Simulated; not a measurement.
# Mn2Br6Rb2, a composed functional: a self-consistent calculation at fixed positions

Program: an electronic-structure code (development build), plane waves with its own PAW datasets. The cell is strained, with displaced atoms. It was generated, and needn't be a real material.

## Input

Lengths are in Å, energies in eV and positions fractional. Keys for the starting density, mixing and convergence are left out.

```yaml
crystal:
  lattice:
    - [3.760413, 6.644695, 0.080218]
    - [-3.961335, 6.760697, -0.056578]
    - [0.114901, 0.011464, 6.061269]
  atoms:
    - { symbol: Mn, position: [0.034683, 0.982633, 0.03586] }
    - { symbol: Mn, position: [0.032727, 0.970575, 0.521495] }
    - { symbol: Br, position: [0.149992, 0.165876, 0.230756] }
    - { symbol: Br, position: [0.783249, 0.393013, 0.795326] }
    - { symbol: Br, position: [0.701691, 0.170208, 0.21871] }
    - { symbol: Br, position: [0.829619, 0.806786, 0.722307] }
    - { symbol: Br, position: [0.161719, 0.659803, 0.284734] }
    - { symbol: Br, position: [0.362404, 0.836338, 0.780841] }
    - { symbol: Rb, position: [0.289213, 0.350408, 0.766206] }
    - { symbol: Rb, position: [0.730052, 0.638013, 0.303286] }
kpoints:
  mp_grid: { grid: [2, 2, 2], shift: [0, 0, 0] }
magnetization:
  spin_polarized: false
scf:
  occupations: { method: fermi_dirac }
hamiltonian:
  pseudopotentials: { kind: paw }
  xc:
    exchange: hjs_pbesol
    correlation: pbesol
    exx: { coeff: 0.225, omega: 0.295 }
basis:
  ecutwfc: 420
```

## Result

The hybrid ran on the mesh above. Its free energy and density were then corrected to a 3×3×3 mesh, by adding the change that a PBEsol run showed between the two meshes.

- Free energy: -30718.9725 eV per cell, -3071.8972 eV per atom (its zero depends on the PAW datasets)
- Valence electrons: 90
- k-points at the start of the run: 8
- Spin: not polarised

Electrons near each atom are the smooth valence density's integral over a sphere (radii in Å: Mn 1.40, Br 1.40, Rb 1.40). The spheres may overlap, only waves up to 11 Å⁻¹ are summed, and the values aren't ionic charges.

| Atom | Electrons |
|---|---|
| Mn 1 | 14.16 |
| Mn 2 | 13.91 |
| Br 3 | 6.15 |
| Br 4 | 6.03 |
| Br 5 | 6.09 |
| Br 6 | 6.06 |
| Br 7 | 6.10 |
| Br 8 | 6.06 |
| Rb 9 | 7.43 |
| Rb 10 | 7.46 |

Long-wave Fourier components of the smooth valence density, as its integral over the cell times exp(-iG·r), in electrons:

| h k l | d, Å | Re | Im |
|---|---|---|---|
| 0 1 0 | 6.775 | 21.0 | 5.33 |
| 1 1 0 | 6.700 | 22.5 | -3.84 |
| 1 0 0 | 6.601 | 29.0 | -3.05 |
| 0 0 1 | 6.058 | 0.44 | -0.90 |
| 0 1 -1 | 4.585 | 1.88 | -3.36 |
| 1 0 1 | 4.540 | 1.51 | -7.02 |
| 1 1 1 | 4.504 | 1.15 | -6.65 |
| 1 1 -1 | 4.484 | 2.96 | 1.41 |
| 0 1 1 | 4.450 | 0.72 | -8.70 |
| 1 0 -1 | 4.390 | -4.23 | 3.90 |
| 1 2 0 | 3.917 | 26.1 | -0.53 |
| 1 -1 0 | 3.858 | 24.0 | -10.6 |
| 2 1 0 | 3.816 | 24.0 | -4.16 |
| 0 2 0 | 3.388 | 10.4 | 5.88 |

This state isn't known to be the ground state.
